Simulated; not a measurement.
# Bi4O8, a composed functional: a self-consistent calculation at fixed positions

Program: an electronic-structure code (development build), plane waves with its own PAW datasets. The cell is disordered. It was generated, and needn't be a real material.

## Input

Lengths are in Å, energies in eV and positions fractional. Keys for the starting density, mixing and convergence are left out.

```yaml
crystal:
  lattice:
    - [6.425321, -0.606409, 0.476847]
    - [-0.321026, 4.816128, 0.388946]
    - [0.144012, 0.596882, 5.539487]
  atoms:
    - { symbol: Bi, position: [0.957225, 0.644726, 0.978804] }
    - { symbol: Bi, position: [0.876402, 0.006823, 0.352222] }
    - { symbol: Bi, position: [0.142968, 0.249351, 0.707691] }
    - { symbol: Bi, position: [0.416279, 0.842724, 0.565855] }
    - { symbol: O, position: [0.401102, 0.476483, 0.950407] }
    - { symbol: O, position: [0.450503, 0.107955, 0.909202] }
    - { symbol: O, position: [0.724586, 0.004528, 0.883418] }
    - { symbol: O, position: [0.461757, 0.763927, 0.1379] }
    - { symbol: O, position: [0.667362, 0.535979, 0.729136] }
    - { symbol: O, position: [0.185447, 0.593735, 0.309813] }
    - { symbol: O, position: [0.604561, 0.372094, 0.169213] }
    - { symbol: O, position: [0.302387, 0.250182, 0.278429] }
kpoints:
  mp_grid: { grid: [3, 4, 4], shift: [0.5, 0.5, 0.0] }
magnetization:
  spin_polarized: false
scf:
  occupations: { method: fermi_dirac }
  lower_state_search: "off"
hamiltonian:
  pseudopotentials: { kind: paw }
  xc: { exchange: { pbe: 0.42, rpw86: 0.58 }, correlation: lyp }
basis:
  ecutwfc: 420
```

## Result

- Free energy: -54262.7230 eV per cell, -4521.8936 eV per atom (its zero depends on the PAW datasets)
- Energy extrapolated to zero smearing: -54262.5716 eV per cell
- Valence electrons: 108
- k-points at the start of the run: 24
- Spin: not polarised

Electrons near each atom are the smooth valence density's integral over a sphere (radii in Å: Bi 1.40, O 0.95). The spheres may overlap, only waves up to 11 Å⁻¹ are summed, and the values aren't ionic charges.

| Atom | Electrons |
|---|---|
| Bi 1 | 12.79 |
| Bi 2 | 12.71 |
| Bi 3 | 12.87 |
| Bi 4 | 12.69 |
| O 5 | 5.37 |
| O 6 | 5.35 |
| O 7 | 5.39 |
| O 8 | 5.31 |
| O 9 | 5.40 |
| O 10 | 5.47 |
| O 11 | 5.34 |
| O 12 | 5.40 |

Long-wave Fourier components of the smooth valence density, as its integral over the cell times exp(-iG·r), in electrons:

| h k l | d, Å | Re | Im |
|---|---|---|---|
| 1 0 0 | 6.348 | -4.96 | -6.75 |
| 0 0 1 | 5.438 | 6.98 | 2.61 |
| 0 1 0 | 4.687 | 1.78 | 2.40 |
| 1 0 1 | 4.400 | 0.40 | 5.97 |
| 1 -1 0 | 4.128 | 5.61 | 8.97 |
| 0 1 1 | 3.967 | -9.81 | -0.07 |
| 1 0 -1 | 3.904 | -3.54 | 9.12 |
| 1 1 0 | 3.493 | -6.51 | 4.10 |
| 1 -1 -1 | 3.457 | -2.27 | -15.3 |
| 1 1 1 | 3.279 | 8.40 | 0.81 |
| 0 1 -1 | 3.242 | -15.0 | 0.98 |
| 2 0 0 | 3.174 | 6.13 | 10.0 |
| 1 -1 1 | 3.142 | 0.30 | -12.6 |
| 2 0 1 | 2.898 | 18.9 | 0.83 |

This state isn't known to be the ground state.
